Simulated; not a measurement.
# GdN, r2SCAN +U: a self-consistent calculation at fixed positions

Program: an electronic-structure code (development build), plane waves with its own PAW datasets. The cell is a known structure type with other elements put in, at an estimated volume. It was generated, and needn't be a real material.

## Input

Lengths are in Å, energies in eV and positions fractional. Keys for the starting density, mixing and convergence are left out.

```yaml
crystal:
  lattice:
    - [0.0, 2.44443555, 2.44443555]
    - [2.44443555, 0.0, 2.44443555]
    - [2.44443555, 2.44443555, 0.0]
  atoms:
    - { symbol: Gd, position: [0.0, 0.0, 0.0], spin: 7.0 }
    - { symbol: "N", position: [0.5, 0.5, 0.5] }
kpoints:
  mp_grid: { grid: [6, 6, 6], shift: [0.0, 0.0, 0.0] }
magnetization:
  spin_polarized: true
scf:
  occupations: { method: gaussian, width: 0.0197 }
hamiltonian:
  pseudopotentials: { kind: paw }
  xc: r2scan
  hubbard:
    projectors: all-electron-ortho-atomic
    sites: [{ species: Gd, l: f, u_eff: 5.88 }]
basis:
  ecutwfc: 500
```

## Result

- Free energy: -9734.3445 eV per cell, -4867.1723 eV per atom (its zero depends on the PAW datasets)
- Energy extrapolated to zero smearing: -9734.3445 eV per cell
- Valence electrons: 23
- k-points at the start of the run: 16
- Spin: collinear
- Total spin moment of the cell: about 7.0 μB

Electrons near each atom are the smooth valence density's integral over a sphere (radii in Å: Gd 1.40, N 1.02). The spheres may overlap, only waves up to 11 Å⁻¹ are summed, and the values aren't ionic charges. The spin moments are the program's own, from other spheres that don't overlap.

| Atom | Electrons | Spin moment, μB |
|---|---|---|
| Gd 1 | 15.89 | 6.95 |
| N 2 | 4.91 | -0.17 |

Eigenvalues of the Hubbard occupation matrices (spin up; spin down):

- Gd 1 4f: 1.00 1.00 1.00 1.00 1.00 1.00 1.00; 0.00 0.00 0.00 0.00 0.01 0.01 0.01

Long-wave Fourier components of the smooth valence density, as its integral over the cell times exp(-iG·r), in electrons:

| h k l | d, Å | Re | Im |
|---|---|---|---|
| 0 0 1 | 2.823 | 6.52 | 0.00 |
| 0 1 0 | 2.823 | 6.52 | 0.00 |
| 1 0 0 | 2.823 | 6.52 | 0.00 |
| 1 1 1 | 2.823 | 6.52 | 0.00 |
| 0 1 1 | 2.444 | 11.4 | 0.00 |
| 1 0 1 | 2.444 | 11.4 | 0.00 |
| 1 1 0 | 2.444 | 11.4 | 0.00 |
| 0 1 -1 | 1.728 | 6.44 | 0.00 |
| 1 0 -1 | 1.728 | 6.44 | 0.00 |
| 1 1 2 | 1.728 | 6.44 | 0.00 |
| 1 2 1 | 1.728 | 6.44 | 0.00 |
| 1 -1 0 | 1.728 | 6.44 | 0.00 |
| 2 1 1 | 1.728 | 6.44 | 0.00 |
| 0 1 2 | 1.474 | 2.51 | 0.00 |

This state isn't known to be the ground state.
